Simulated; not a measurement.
# LaRu2Si2, r2SCAN: a self-consistent calculation at fixed positions

Program: an electronic-structure code (development build), plane waves with its own PAW datasets. The cell is disordered. It was generated, and needn't be a real material.

## Input

Lengths are in Å, energies in eV and positions fractional. Keys for the starting density, mixing and convergence are left out.

```yaml
crystal:
  lattice:
    - [4.677788, 0.173203, -0.37723]
    - [0.392751, 4.065895, 0.553425]
    - [-0.856026, -0.781245, 4.680887]
  atoms:
    - { symbol: La, position: [0.270553, 0.112013, 0.426265] }
    - { symbol: Ru, position: [0.267546, 0.694211, 0.909725] }
    - { symbol: Ru, position: [0.733075, 0.53138, 0.714508] }
    - { symbol: Si, position: [0.665683, 0.292695, 0.136656] }
    - { symbol: Si, position: [0.770469, 0.786682, 0.288847] }
kpoints:
  mp_grid: { grid: [4, 5, 4], shift: [0.0, 0.5, 0.5] }
magnetization:
  spin_polarized: false
scf:
  occupations: { method: fermi_dirac, width: 0.0765 }
  lower_state_search: "off"
hamiltonian:
  pseudopotentials: { kind: paw }
  xc: r2scan
basis:
  ecutwfc: 500
```

## Result

- Free energy: -19322.8027 eV per cell, -3864.5605 eV per atom (its zero depends on the PAW datasets)
- Energy extrapolated to zero smearing: -19322.7689 eV per cell
- Valence electrons: 51
- k-points at the start of the run: 40
- Spin: not polarised

Electrons near each atom are the smooth valence density's integral over a sphere (radii in Å: La 1.40, Ru 1.40, Si 1.40). The spheres may overlap, only waves up to 11 Å⁻¹ are summed, and the values aren't ionic charges.

| Atom | Electrons |
|---|---|
| La 1 | 8.49 |
| Ru 2 | 15.22 |
| Ru 3 | 15.29 |
| Si 4 | 4.04 |
| Si 5 | 3.97 |

Long-wave Fourier components of the smooth valence density, as its integral over the cell times exp(-iG·r), in electrons:

| h k l | d, Å | Re | Im |
|---|---|---|---|
| 0 0 1 | 4.655 | 2.74 | 12.2 |
| 1 0 0 | 4.505 | -4.55 | -2.43 |
| 0 1 0 | 4.092 | -11.3 | 9.75 |
| 1 0 -1 | 3.756 | 3.81 | -5.57 |
| 1 1 0 | 3.214 | 5.78 | -10.0 |
| 0 1 -1 | 3.097 | 3.96 | 21.7 |
| 0 1 1 | 3.050 | -11.6 | -4.00 |
| 1 1 -1 | 2.926 | 4.01 | 0.84 |
| 1 0 1 | 2.887 | -4.74 | -7.42 |
| 1 -1 0 | 2.872 | -3.23 | -8.25 |
| 1 -1 -1 | 2.631 | -13.3 | 9.64 |
| 1 1 1 | 2.432 | 14.5 | 9.04 |
| 0 0 2 | 2.327 | -2.54 | 5.05 |
| 1 0 -2 | 2.326 | -11.4 | -11.0 |

This state isn't known to be the ground state.
